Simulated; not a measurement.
# Fe8Ti4, PBE: a self-consistent calculation at fixed positions

Program: an electronic-structure code (development build), plane waves with its own PAW datasets. The cell is a known structure type with other elements put in, at an estimated volume. It was generated, and needn't be a real material.

## Input

Lengths are in Å, energies in eV and positions fractional. Keys for the starting density, mixing and convergence are left out.

```yaml
crystal:
  lattice:
    - [2.366733, 4.099299, 0.0]
    - [-2.366733, 4.099299, 0.0]
    - [0.0, 0.0, 7.7729]
  atoms:
    - { symbol: Fe, position: [0.827, 0.827, 0.25] }
    - { symbol: Fe, position: [0.173, 0.654, 0.75] }
    - { symbol: Fe, position: [0.346, 0.827, 0.25] }
    - { symbol: Fe, position: [0.173, 0.173, 0.75] }
    - { symbol: Fe, position: [0.827, 0.346, 0.25] }
    - { symbol: Fe, position: [0.654, 0.173, 0.75] }
    - { symbol: Fe, position: [0.0, 0.0, 0.0] }
    - { symbol: Fe, position: [0.0, 0.0, 0.5] }
    - { symbol: Ti, position: [0.3333, 0.3334, 0.435] }
    - { symbol: Ti, position: [0.6666, 0.6667, 0.935] }
    - { symbol: Ti, position: [0.3333, 0.3334, 0.065] }
    - { symbol: Ti, position: [0.6667, 0.6667, 0.565] }
kpoints:
  mp_grid: { grid: [5, 5, 3], shift: [0.0, 0.0, 0.0] }
magnetization:
  spin_polarized: false
scf:
  occupations: { method: fermi_dirac }
  lower_state_search: "off"
hamiltonian:
  pseudopotentials: { kind: paw }
  xc: pbe
basis:
  ecutwfc: 420
```

## Result

- Free energy: -45845.8462 eV per cell, -3820.4872 eV per atom (its zero depends on the PAW datasets)
- Energy extrapolated to zero smearing: -45845.5341 eV per cell
- Valence electrons: 176
- k-points at the start of the run: 24
- Spin: not polarised

Electrons near each atom are the smooth valence density's integral over a sphere (radii in Å: Fe 1.40, Ti 1.40). The spheres may overlap, only waves up to 11 Å⁻¹ are summed, and the values aren't ionic charges.

| Atom | Electrons |
|---|---|
| Fe 1 | 16.27 |
| Fe 2 | 16.27 |
| Fe 3 | 16.27 |
| Fe 4 | 16.27 |
| Fe 5 | 16.27 |
| Fe 6 | 16.27 |
| Fe 7 | 16.16 |
| Fe 8 | 16.16 |
| Ti 9 | 10.99 |
| Ti 10 | 10.99 |
| Ti 11 | 10.99 |
| Ti 12 | 10.99 |

Long-wave Fourier components of the smooth valence density, as its integral over the cell times exp(-iG·r), in electrons:

| h k l | d, Å | Re | Im |
|---|---|---|---|
| 0 1 0 | 4.099 | 18.1 | 0.01 |
| 1 0 0 | 4.099 | 18.1 | 0.00 |
| 1 1 0 | 4.099 | 18.1 | 0.00 |
| 0 0 2 | 3.886 | -28.1 | 0.00 |
| 0 1 1 | 3.626 | 12.4 | 0.00 |
| 0 1 -1 | 3.626 | -12.4 | 0.00 |
| 1 0 1 | 3.626 | 12.4 | 0.00 |
| 1 0 -1 | 3.626 | -12.4 | 0.00 |
| 1 1 1 | 3.626 | -12.4 | 0.00 |
| 1 1 -1 | 3.626 | 12.4 | 0.00 |
| 0 1 2 | 2.820 | 4.66 | 0.00 |
| 0 1 -2 | 2.820 | 4.66 | 0.00 |
| 1 0 2 | 2.820 | 4.66 | 0.00 |
| 1 0 -2 | 2.820 | 4.66 | 0.00 |

This state isn't known to be the ground state.
